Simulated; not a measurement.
# P2Cu2Th, a composed functional: a self-consistent calculation at fixed positions

Program: an electronic-structure code (development build), plane waves with its own PAW datasets. The cell matches entry 8103563 of the Crystallography Open Database, at 1.006 times its volume per atom.

## Input

Lengths are in Å, energies in eV and positions fractional. Keys for the starting density, mixing and convergence are left out.

```yaml
crystal:
  lattice:
    - [2.017785, 3.494905, 0.0]
    - [-2.017785, 3.494905, 0.0]
    - [0.0, 0.0, 6.481157]
  atoms:
    - { symbol: P, position: [0.3333, 0.3334, 0.2645] }
    - { symbol: P, position: [0.6667, 0.6666, 0.7355] }
    - { symbol: Cu, position: [0.3333, 0.3334, 0.637] }
    - { symbol: Cu, position: [0.6667, 0.6666, 0.363] }
    - { symbol: Th, position: [0.0, 0.0, 0.0] }
kpoints:
  mp_grid: { grid: [5, 5, 3], shift: [0.0, 0.0, 0.0] }
magnetization:
  spin_polarized: false
scf:
  occupations: { method: cold, width: 0.2407 }
  lower_state_search: "off"
hamiltonian:
  pseudopotentials: { kind: paw }
  xc:
    exchange: { pbe: { weight: 1.0, kappa: 1.003, mu: 0.1868 } }
    correlation: pbesol
basis:
  ecutwfc: 420
```

## Result

- Free energy: -27938.4323 eV per cell, -5587.6865 eV per atom (its zero depends on the PAW datasets)
- Energy extrapolated to zero smearing: -27938.4323 eV per cell
- Valence electrons: 60
- k-points at the start of the run: 24
- Spin: not polarised

Electrons near each atom are the smooth valence density's integral over a sphere (radii in Å: P 1.39, Cu 1.40, Th 1.40). The spheres may overlap, only waves up to 11 Å⁻¹ are summed, and the values aren't ionic charges.

| Atom | Electrons |
|---|---|
| P 1 | 4.74 |
| P 2 | 4.74 |
| Cu 3 | 18.63 |
| Cu 4 | 18.63 |
| Th 5 | 8.59 |

Long-wave Fourier components of the smooth valence density, as its integral over the cell times exp(-iG·r), in electrons:

| h k l | d, Å | Re | Im |
|---|---|---|---|
| 0 0 1 | 6.481 | -14.8 | 0.00 |
| 0 1 0 | 3.495 | -12.9 | 0.00 |
| 1 0 0 | 3.495 | -12.9 | 0.00 |
| 1 1 0 | 3.495 | -12.9 | 0.00 |
| 0 0 2 | 3.241 | -4.28 | 0.00 |
| 0 1 1 | 3.076 | 29.7 | 0.00 |
| 0 1 -1 | 3.076 | -2.32 | 0.00 |
| 1 0 1 | 3.076 | 29.7 | 0.00 |
| 1 0 -1 | 3.076 | -2.34 | 0.00 |
| 1 1 1 | 3.076 | -2.34 | 0.00 |
| 1 1 -1 | 3.076 | 29.7 | 0.00 |
| 0 1 2 | 2.376 | -16.8 | 0.00 |
| 0 1 -2 | 2.376 | 26.8 | 0.00 |
| 1 0 2 | 2.376 | -16.8 | 0.00 |

This state isn't known to be the ground state.
